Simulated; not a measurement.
# Ir5Ce, a composed functional: a self-consistent calculation at fixed positions

Program: an electronic-structure code (development build), plane waves with its own PAW datasets. The cell is strained, with displaced atoms. It was generated, and needn't be a real material.

## Input

Lengths are in Å, energies in eV and positions fractional. Keys for the starting density, mixing and convergence are left out.

```yaml
crystal:
  lattice:
    - [5.408025, 0.006552, 0.003217]
    - [-2.698339, 4.654445, 0.009195]
    - [0.002636, 0.010221, 4.457203]
  atoms:
    - { symbol: Ir, position: [0.3402, 0.683369, 0.988396] }
    - { symbol: Ir, position: [0.683799, 0.356256, 0.989053] }
    - { symbol: Ce, position: [0.984072, 0.980104, 0.990953] }
    - { symbol: Ir, position: [0.47672, 0.98303, 0.478473] }
    - { symbol: Ir, position: [0.502046, 0.508947, 0.515865] }
    - { symbol: Ir, position: [0.008013, 0.505722, 0.485035] }
kpoints:
  mp_grid: { grid: [2, 2, 2], shift: [0, 0, 0] }
magnetization:
  spin_polarized: false
scf:
  occupations: { method: gaussian, width: 0.0665 }
hamiltonian:
  pseudopotentials: { kind: paw }
  xc:
    exchange: pbe
    correlation: pbe
    exx: { coeff: 0.248, omega: 0.305 }
basis:
  ecutwfc: 420
```

## Result

The hybrid ran on the mesh above. Its free energy and density were then corrected to a 4×4×4 mesh, by adding the change that a PBE run showed between the two meshes.

- Free energy: -66264.8012 eV per cell, -11044.1335 eV per atom (its zero depends on the PAW datasets)
- Valence electrons: 97
- k-points at the start of the run: 8
- Spin: not polarised

Electrons near each atom are the smooth valence density's integral over a sphere (radii in Å: Ir 1.40, Ce 1.40). The spheres may overlap, only waves up to 11 Å⁻¹ are summed, and the values aren't ionic charges.

| Atom | Electrons |
|---|---|
| Ir 1 | 16.05 |
| Ir 2 | 15.97 |
| Ce 3 | 9.14 |
| Ir 4 | 16.05 |
| Ir 5 | 16.03 |
| Ir 6 | 16.05 |

Long-wave Fourier components of the smooth valence density, as its integral over the cell times exp(-iG·r), in electrons:

| h k l | d, Å | Re | Im |
|---|---|---|---|
| 1 0 0 | 4.682 | -18.4 | -0.71 |
| 1 -1 0 | 4.672 | -19.5 | -0.65 |
| 0 1 0 | 4.658 | -19.7 | 5.39 |
| 0 0 1 | 4.457 | -5.51 | 0.59 |
| 1 0 1 | 3.234 | 5.06 | 2.16 |
| 0 1 1 | 3.228 | 4.63 | -2.07 |
| 1 -1 -1 | 3.227 | 4.71 | -3.91 |
| 1 -1 1 | 3.223 | 4.54 | 2.12 |
| 1 0 -1 | 3.223 | 5.67 | 4.31 |
| 0 1 -1 | 3.213 | 4.66 | 1.90 |
| 2 -1 0 | 2.704 | 12.0 | 1.73 |
| 1 1 0 | 2.696 | 11.9 | -4.81 |
| 1 -2 0 | 2.690 | 11.8 | 2.45 |
| 2 0 0 | 2.341 | 15.9 | 2.90 |

This state isn't known to be the ground state.
